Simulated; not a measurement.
# Se8P2Cu6, r2SCAN: a self-consistent calculation at fixed positions

Program: an electronic-structure code (development build), plane waves with its own PAW datasets. The cell matches entry 1531879 of the Crystallography Open Database, at 1.041 times its volume per atom.

## Input

Lengths are in Å, energies in eV and positions fractional. Keys for the starting density, mixing and convergence are left out.

```yaml
crystal:
  lattice:
    - [7.789355, 0.0, 0.0]
    - [0.0, 6.746382, 0.0]
    - [0.0, 0.0, 6.463593]
  atoms:
    - { symbol: Se, position: [0.5, 0.68351, 0.64934] }
    - { symbol: Se, position: [0.0, 0.31649, 0.14934] }
    - { symbol: P, position: [0.5, 0.67577, 0.00079] }
    - { symbol: P, position: [0.0, 0.32423, 0.50079] }
    - { symbol: Se, position: [0.5, 0.36266, 0.12443] }
    - { symbol: Se, position: [0.0, 0.63734, 0.62443] }
    - { symbol: Cu, position: [0.25567, 0.18008, 0.98917] }
    - { symbol: Cu, position: [0.24433, 0.81992, 0.48917] }
    - { symbol: Cu, position: [0.74433, 0.18008, 0.98917] }
    - { symbol: Cu, position: [0.75567, 0.81992, 0.48917] }
    - { symbol: Se, position: [0.23839, 0.16421, 0.61509] }
    - { symbol: Se, position: [0.26161, 0.83579, 0.11509] }
    - { symbol: Se, position: [0.76161, 0.16421, 0.61509] }
    - { symbol: Se, position: [0.73839, 0.83579, 0.11509] }
    - { symbol: Cu, position: [0.5, 0.35175, 0.50364] }
    - { symbol: Cu, position: [0.0, 0.64825, 0.00364] }
kpoints:
  mp_grid: { grid: [3, 3, 3], shift: [0.5, 0.0, 0.5] }
magnetization:
  spin_polarized: false
scf:
  occupations: { method: fermi_dirac }
  lower_state_search: "off"
hamiltonian:
  pseudopotentials: { kind: paw }
  xc: r2scan
basis:
  ecutwfc: 500
```

## Result

- Free energy: -85133.9273 eV per cell, -5320.8705 eV per atom (its zero depends on the PAW datasets)
- Energy extrapolated to zero smearing: -85133.9242 eV per cell
- Valence electrons: 252
- k-points at the start of the run: 8
- Spin: not polarised

Electrons near each atom are the smooth valence density's integral over a sphere (radii in Å: Se 1.40, P 1.39, Cu 1.40). The spheres may overlap, only waves up to 11 Å⁻¹ are summed, and the values aren't ionic charges.

| Atom | Electrons |
|---|---|
| Se 1 | 15.20 |
| Se 2 | 15.20 |
| P 3 | 4.80 |
| P 4 | 4.80 |
| Se 5 | 15.24 |
| Se 6 | 15.24 |
| Cu 7 | 18.58 |
| Cu 8 | 18.58 |
| Cu 9 | 18.58 |
| Cu 10 | 18.58 |
| Se 11 | 15.19 |
| Se 12 | 15.19 |
| Se 13 | 15.19 |
| Se 14 | 15.19 |
| Cu 15 | 18.50 |
| Cu 16 | 18.50 |

Long-wave Fourier components of the smooth valence density, as its integral over the cell times exp(-iG·r), in electrons:

| h k l | d, Å | Re | Im |
|---|---|---|---|
| 0 1 0 | 6.746 | 4.62 | 0.00 |
| 1 1 0 | 5.100 | 0.00 | 16.1 |
| 1 -1 0 | 5.100 | 0.00 | -16.1 |
| 1 0 1 | 4.974 | 18.9 | -1.05 |
| 1 0 -1 | 4.974 | 18.9 | 1.05 |
| 0 1 1 | 4.667 | 1.07 | -22.7 |
| 0 1 -1 | 4.667 | -1.07 | -22.7 |
| 1 1 1 | 4.004 | -13.8 | -1.61 |
| 1 1 -1 | 4.004 | -13.8 | 1.61 |
| 1 -1 1 | 4.004 | -13.8 | -1.61 |
| 1 -1 -1 | 4.004 | -13.8 | 1.61 |
| 2 0 0 | 3.895 | -26.6 | 0.00 |
| 0 2 0 | 3.373 | -91.5 | 0.00 |
| 2 1 0 | 3.373 | -94.3 | 0.00 |

This state isn't known to be the ground state.
